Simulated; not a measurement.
# Ti2N2Br2, PBE: a self-consistent calculation at fixed positions

Program: an electronic-structure code (development build), plane waves with its own PAW datasets. The cell matches entry 1537489 of the Crystallography Open Database, at 1.010 times its volume per atom.

## Input

Lengths are in Å, energies in eV and positions fractional. Keys for the starting density, mixing and convergence are left out.

```yaml
crystal:
  lattice:
    - [3.940325, 0.0, 0.0]
    - [0.0, 3.360364, 0.0]
    - [0.0, 0.0, 8.360273]
  atoms:
    - { symbol: Ti, position: [0.0, 0.5, 0.08], spin: 1, spin_axis: [-0.80219, 0.32094, 0.50348] }
    - { symbol: Ti, position: [0.5, 0.0, 0.92], spin: 1, spin_axis: [0.45172, -0.8427, 0.29293] }
    - { symbol: "N", position: [0.0, 0.0, 0.95] }
    - { symbol: "N", position: [0.5, 0.5, 0.05] }
    - { symbol: Br, position: [0.0, 0.0, 0.33] }
    - { symbol: Br, position: [0.5, 0.5, 0.67] }
kpoints:
  mp_grid: { grid: [5, 5, 2], shift: [0.5, 0.5, 0.5] }
magnetization:
  noncollinear: true
  spin_orbit: false
scf:
  occupations: { method: fermi_dirac }
hamiltonian:
  pseudopotentials: { kind: paw }
  xc: pbe
total_charge: -1
basis:
  ecutwfc: 420
```

## Result

- Free energy: -11334.1111 eV per cell, -1889.0185 eV per atom (its zero depends on the PAW datasets)
- Energy extrapolated to zero smearing: -11334.0613 eV per cell
- Valence electrons: 49
- k-points at the start of the run: 9
- Spin: spinor wavefunctions, with every site's spin moment under 0.01 μB

Electrons near each atom are the smooth valence density's integral over a sphere (radii in Å: Ti 1.40, N 1.02, Br 1.40). The spheres may overlap, only waves up to 11 Å⁻¹ are summed, and the values aren't ionic charges.

| Atom | Electrons |
|---|---|
| Ti 1 | 11.77 |
| Ti 2 | 11.77 |
| N 3 | 5.08 |
| N 4 | 5.08 |
| Br 5 | 6.20 |
| Br 6 | 6.20 |

Long-wave Fourier components of the smooth valence density, as its integral over the cell times exp(-iG·r), in electrons:

| h k l | d, Å | Re | Im |
|---|---|---|---|
| 0 0 1 | 8.360 | 22.5 | 0.00 |
| 0 0 2 | 4.180 | 11.6 | 0.00 |
| 1 0 1 | 3.564 | 0.00 | -12.0 |
| 1 0 -1 | 3.564 | 0.00 | 12.0 |
| 0 1 1 | 3.118 | 0.00 | 3.95 |
| 0 1 -1 | 3.118 | 0.00 | -3.95 |
| 1 0 2 | 2.867 | 0.00 | -3.45 |
| 1 0 -2 | 2.867 | 0.00 | 3.45 |
| 0 0 3 | 2.787 | 9.88 | 0.00 |
| 0 1 2 | 2.619 | 0.00 | 18.2 |
| 0 1 -2 | 2.619 | 0.00 | -18.2 |
| 1 1 0 | 2.557 | -2.61 | 0.00 |
| 1 -1 0 | 2.557 | -2.61 | 0.00 |
| 1 1 1 | 2.445 | -6.89 | 0.00 |

This state isn't known to be the ground state.
